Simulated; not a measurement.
# EuSi2Ir2, PBE: a self-consistent calculation at fixed positions

Program: an electronic-structure code (development build), plane waves with its own PAW datasets. The cell is disordered. It was generated, and needn't be a real material.

## Input

Lengths are in Å, energies in eV and positions fractional. Keys for the starting density, mixing and convergence are left out.

```yaml
crystal:
  lattice:
    - [5.071059, -0.38481, 0.032096]
    - [-0.317487, 4.492492, -0.185798]
    - [0.728993, -0.697714, 3.892557]
  atoms:
    - { symbol: Eu, position: [0.568215, 0.60194, 0.825294] }
    - { symbol: Si, position: [0.253861, 0.054979, 0.85204] }
    - { symbol: Si, position: [0.120317, 0.379157, 0.529299] }
    - { symbol: Ir, position: [0.034374, 0.831078, 0.361598] }
    - { symbol: Ir, position: [0.813674, 0.203821, 0.125928] }
kpoints:
  mp_grid: { grid: [4, 4, 5], shift: [0.0, 0.0, 0.0] }
magnetization:
  spin_polarized: false
scf:
  occupations: { method: fermi_dirac }
  lower_state_search: "off"
hamiltonian:
  pseudopotentials: { kind: paw }
  xc: pbe
basis:
  ecutwfc: 420
```

## Result

- Free energy: -33903.0303 eV per cell, -6780.6061 eV per atom (its zero depends on the PAW datasets)
- Energy extrapolated to zero smearing: -33902.6490 eV per cell
- Valence electrons: 59
- k-points at the start of the run: 42
- Spin: not polarised

Electrons near each atom are the smooth valence density's integral over a sphere (radii in Å: Eu 1.40, Si 1.40, Ir 1.40). The spheres may overlap, only waves up to 11 Å⁻¹ are summed, and the values aren't ionic charges.

| Atom | Electrons |
|---|---|
| Eu 1 | 14.99 |
| Si 2 | 3.83 |
| Si 3 | 3.88 |
| Ir 4 | 16.26 |
| Ir 5 | 16.11 |

Long-wave Fourier components of the smooth valence density, as its integral over the cell times exp(-iG·r), in electrons:

| h k l | d, Å | Re | Im |
|---|---|---|---|
| 1 0 0 | 4.955 | 8.48 | 11.1 |
| 0 1 0 | 4.367 | 0.52 | 4.12 |
| 0 0 1 | 3.858 | 5.29 | -5.71 |
| 1 -1 0 | 3.462 | 5.51 | -1.27 |
| 1 0 1 | 3.338 | -6.47 | -8.91 |
| 0 1 -1 | 3.235 | 1.72 | 2.88 |
| 1 1 0 | 3.117 | 20.3 | -3.21 |
| 1 -1 1 | 3.037 | -6.74 | 22.1 |
| 1 0 -1 | 2.817 | -9.79 | 25.9 |
| 0 1 1 | 2.638 | -7.49 | -18.7 |
| 2 0 0 | 2.478 | 6.34 | -3.97 |
| 1 1 -1 | 2.468 | -6.03 | -1.35 |
| 1 1 1 | 2.384 | 13.7 | -13.6 |
| 1 -1 -1 | 2.278 | 1.19 | -0.83 |

This state isn't known to be the ground state.
